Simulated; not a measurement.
# ZnF6SnEr2Ir4, revPBE: a self-consistent calculation at fixed positions

Program: an electronic-structure code (development build), plane waves with its own PAW datasets. The cell is a stack of two films. It was generated, and needn't be a real material.

## Input

Lengths are in Å, energies in eV and positions fractional. Keys for the starting density, mixing and convergence are left out.

```yaml
crystal:
  lattice:
    - [5.250093, 0.105749, 0.066548]
    - [-2.719884, -4.698349, -0.115387]
    - [0.121649, 0.167372, 9.811472]
  atoms:
    - { symbol: Zn, position: [0.906686, 0.005087, 0.366475] }
    - { symbol: F, position: [0.006059, 0.592321, 0.131353] }
    - { symbol: F, position: [0.541317, 0.663389, 0.228749] }
    - { symbol: F, position: [0.181392, 0.773756, 0.406682] }
    - { symbol: F, position: [0.150492, 0.099969, 0.149829] }
    - { symbol: F, position: [0.634155, 0.057532, 0.052926] }
    - { symbol: F, position: [0.62354, 0.230534, 0.33561] }
    - { symbol: Sn, position: [0.598097, 0.362736, 0.139538] }
    - { symbol: Er, position: [0.804565, 0.113078, 0.761469] }
    - { symbol: Er, position: [0.467964, 0.45234, 0.876565] }
    - { symbol: Ir, position: [0.804663, 0.615706, 0.600836] }
    - { symbol: Ir, position: [0.304747, 0.113982, 0.601412] }
    - { symbol: Ir, position: [0.138804, 0.776864, 0.817158] }
    - { symbol: Ir, position: [0.293058, 0.612751, 0.596713] }
kpoints:
  mp_grid: { grid: [4, 4, 2], shift: [0.0, 0.0, 0.0] }
magnetization:
  spin_polarized: false
scf:
  occupations: { method: fermi_dirac }
  lower_state_search: "off"
hamiltonian:
  pseudopotentials: { kind: paw }
  xc: revpbe
basis:
  ecutwfc: 420
```

## Result

- Free energy: -86176.8783 eV per cell, -6155.4913 eV per atom (its zero depends on the PAW datasets)
- Energy extrapolated to zero smearing: -86176.2245 eV per cell
- Valence electrons: 180
- k-points at the start of the run: 20
- Spin: not polarised

Electrons near each atom are the smooth valence density's integral over a sphere (radii in Å: Zn 1.40, F 0.96, Sn 1.40, Er 1.40, Ir 1.40). The spheres may overlap, only waves up to 11 Å⁻¹ are summed, and the values aren't ionic charges.

| Atom | Electrons |
|---|---|
| Zn 1 | 10.65 |
| F 2 | 6.76 |
| F 3 | 6.71 |
| F 4 | 6.61 |
| F 5 | 6.69 |
| F 6 | 6.73 |
| F 7 | 6.67 |
| Sn 8 | 13.03 |
| Er 9 | 20.04 |
| Er 10 | 20.09 |
| Ir 11 | 15.99 |
| Ir 12 | 15.92 |
| Ir 13 | 15.94 |
| Ir 14 | 15.93 |

Long-wave Fourier components of the smooth valence density, as its integral over the cell times exp(-iG·r), in electrons:

| h k l | d, Å | Re | Im |
|---|---|---|---|
| 0 0 1 | 9.805 | -8.56 | 30.6 |
| 0 0 2 | 4.902 | -21.6 | -15.3 |
| 1 -1 0 | 4.647 | 5.27 | -18.1 |
| 0 1 0 | 4.641 | -4.13 | -0.41 |
| 1 0 0 | 4.491 | -8.89 | 1.50 |
| 1 -1 1 | 4.263 | -3.35 | -2.00 |
| 0 1 -1 | 4.251 | -4.16 | -9.77 |
| 0 1 1 | 4.141 | -14.6 | -18.1 |
| 1 -1 -1 | 4.138 | 8.62 | 2.03 |
| 1 0 1 | 4.089 | -4.41 | 10.5 |
| 1 0 -1 | 4.076 | -24.0 | 6.75 |
| 1 -1 2 | 3.439 | -12.5 | -5.27 |
| 0 1 -2 | 3.429 | -8.06 | -3.89 |
| 1 0 2 | 3.318 | -9.56 | -12.8 |

This state isn't known to be the ground state.
